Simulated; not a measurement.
# SbKO6Li6, r2SCAN: a self-consistent calculation at fixed positions

Program: an electronic-structure code (development build), plane waves with its own PAW datasets. The cell is a known structure type with other elements put in, then strained and with its atoms displaced. It was generated, and needn't be a real material.

## Input

Lengths are in Å, energies in eV and positions fractional. Keys for the starting density, mixing and convergence are left out.

```yaml
crystal:
  lattice:
    - [4.502658, 2.582244, 2.462995]
    - [-4.426857, 2.541183, 2.372832]
    - [0.002341, -4.916521, 2.211164]
  atoms:
    - { symbol: Sb, position: [0.008327, 0.025551, 0.999509] }
    - { symbol: K, position: [0.495418, 0.513781, 0.473721] }
    - { symbol: O, position: [0.289702, 0.908259, 0.272532] }
    - { symbol: O, position: [0.28503, 0.293314, 0.921859] }
    - { symbol: O, position: [0.898203, 0.272358, 0.287158] }
    - { symbol: O, position: [0.720994, 0.109554, 0.743969] }
    - { symbol: O, position: [0.093054, 0.728309, 0.739348] }
    - { symbol: O, position: [0.737012, 0.699743, 0.081264] }
    - { symbol: Li, position: [0.63597, 0.328168, 0.997231] }
    - { symbol: Li, position: [0.001213, 0.67137, 0.342186] }
    - { symbol: Li, position: [0.344333, 0.011824, 0.668769] }
    - { symbol: Li, position: [0.366813, 0.666801, 0.02372] }
    - { symbol: Li, position: [0.982775, 0.342385, 0.670037] }
    - { symbol: Li, position: [0.667964, 0.009801, 0.332798] }
kpoints:
  mp_grid: { grid: [4, 4, 4], shift: [0.5, 0.5, 0.0] }
magnetization:
  spin_polarized: false
scf:
  occupations: { method: cold, width: 0.0567 }
  lower_state_search: "off"
hamiltonian:
  pseudopotentials: { kind: paw }
  xc: r2scan
basis:
  ecutwfc: 500
```

## Result

- Free energy: -12694.2673 eV per cell, -906.7334 eV per atom (its zero depends on the PAW datasets)
- Energy extrapolated to zero smearing: -12694.2673 eV per cell
- Valence electrons: 78
- k-points at the start of the run: 32
- Spin: not polarised

Electrons near each atom are the smooth valence density's integral over a sphere (radii in Å: Sb 1.40, K 1.40, O 0.95, Li 1.40). The spheres may overlap, only waves up to 11 Å⁻¹ are summed, and the values aren't ionic charges.

| Atom | Electrons |
|---|---|
| Sb 1 | 13.06 |
| K 2 | 7.85 |
| O 3 | 5.66 |
| O 4 | 5.70 |
| O 5 | 5.69 |
| O 6 | 5.70 |
| O 7 | 5.66 |
| O 8 | 5.65 |
| Li 9 | 4.01 |
| Li 10 | 3.60 |
| Li 11 | 3.51 |
| Li 12 | 3.72 |
| Li 13 | 3.67 |
| Li 14 | 3.63 |

Long-wave Fourier components of the smooth valence density, as its integral over the cell times exp(-iG·r), in electrons:

| h k l | d, Å | Re | Im |
|---|---|---|---|
| 1 0 0 | 5.319 | 9.11 | 0.03 |
| 0 1 0 | 5.204 | 8.98 | -2.03 |
| 0 0 1 | 4.983 | 12.0 | -1.25 |
| 1 -1 0 | 4.464 | 6.30 | 0.25 |
| 1 0 -1 | 4.364 | 7.26 | -1.97 |
| 0 1 -1 | 4.333 | 6.12 | -2.73 |
| 1 1 -1 | 3.379 | 14.6 | 0.32 |
| 1 -1 1 | 3.340 | 15.4 | -1.46 |
| 1 -1 -1 | 3.310 | 14.3 | 0.74 |
| 1 1 0 | 3.255 | 13.9 | -1.89 |
| 1 0 1 | 3.182 | 11.5 | 0.92 |
| 0 1 1 | 3.144 | 12.2 | -0.83 |
| 2 -1 0 | 2.730 | -9.65 | -1.05 |
| 2 0 -1 | 2.717 | -12.3 | -1.19 |

This state isn't known to be the ground state.
